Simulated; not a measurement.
# Cs3AlF6, a composed functional: a self-consistent calculation at fixed positions

Program: an electronic-structure code (development build), plane waves with its own PAW datasets. The cell is strained, with displaced atoms. It was generated, and needn't be a real material.

## Input

Lengths are in Å, energies in eV and positions fractional. Keys for the starting density, mixing and convergence are left out.

```yaml
crystal:
  lattice:
    - [0.057781, 4.615991, 4.62192]
    - [4.67714, 0.038228, 4.641473]
    - [4.655056, 4.613461, 0.060311]
  atoms:
    - { symbol: Cs, position: [0.270863, 0.210931, 0.244946] }
    - { symbol: Cs, position: [0.765185, 0.748558, 0.72529] }
    - { symbol: Cs, position: [0.998015, 0.012463, 0.993902] }
    - { symbol: Al, position: [0.503916, 0.5075, 0.484372] }
    - { symbol: F, position: [0.320442, 0.675663, 0.312252] }
    - { symbol: F, position: [0.320701, 0.692326, 0.660283] }
    - { symbol: F, position: [0.723112, 0.324521, 0.669121] }
    - { symbol: F, position: [0.68958, 0.306919, 0.30695] }
    - { symbol: F, position: [0.333269, 0.271309, 0.707395] }
    - { symbol: F, position: [0.685535, 0.682983, 0.285406] }
kpoints:
  mp_grid: { grid: [4, 4, 4], shift: [0.5, 0.5, 0.0] }
magnetization:
  spin_polarized: false
scf:
  occupations: { method: fermi_dirac, width: 0.0144 }
  lower_state_search: "off"
hamiltonian:
  pseudopotentials: { kind: paw }
  xc: { exchange: { rpbe: 0.34, slater: 0.66 }, correlation: lda }
basis:
  ecutwfc: 420
```

## Result

- Free energy: -22114.4763 eV per cell, -2211.4476 eV per atom (its zero depends on the PAW datasets)
- Energy extrapolated to zero smearing: -22114.4763 eV per cell
- Valence electrons: 72
- k-points at the start of the run: 32
- Spin: not polarised

Electrons near each atom are the smooth valence density's integral over a sphere (radii in Å: Cs 1.40, Al 1.40, F 0.96). The spheres may overlap, only waves up to 11 Å⁻¹ are summed, and the values aren't ionic charges.

| Atom | Electrons |
|---|---|
| Cs 1 | 6.69 |
| Cs 2 | 6.68 |
| Cs 3 | 6.73 |
| Al 4 | 6.43 |
| F 5 | 6.82 |
| F 6 | 6.80 |
| F 7 | 6.74 |
| F 8 | 6.77 |
| F 9 | 6.73 |
| F 10 | 6.82 |

Long-wave Fourier components of the smooth valence density, as its integral over the cell times exp(-iG·r), in electrons:

| h k l | d, Å | Re | Im |
|---|---|---|---|
| 1 1 1 | 5.385 | -11.2 | -1.03 |
| 0 1 0 | 5.325 | -8.32 | -0.78 |
| 1 0 0 | 5.296 | -10.9 | 1.23 |
| 0 0 1 | 5.292 | -11.1 | -1.00 |
| 0 1 1 | 4.637 | 13.1 | -0.57 |
| 1 1 0 | 4.601 | 12.0 | -3.54 |
| 1 0 1 | 4.595 | 12.0 | 1.76 |
| 1 2 1 | 3.294 | 6.00 | -2.38 |
| 1 1 2 | 3.276 | 6.21 | 1.85 |
| 2 1 1 | 3.266 | 6.67 | 2.12 |
| 1 -1 0 | 3.252 | 5.40 | -2.18 |
| 1 0 -1 | 3.238 | 5.90 | -2.09 |
| 0 1 -1 | 3.237 | 5.29 | -2.23 |
| 1 2 2 | 2.813 | 4.67 | 0.37 |

This state isn't known to be the ground state.
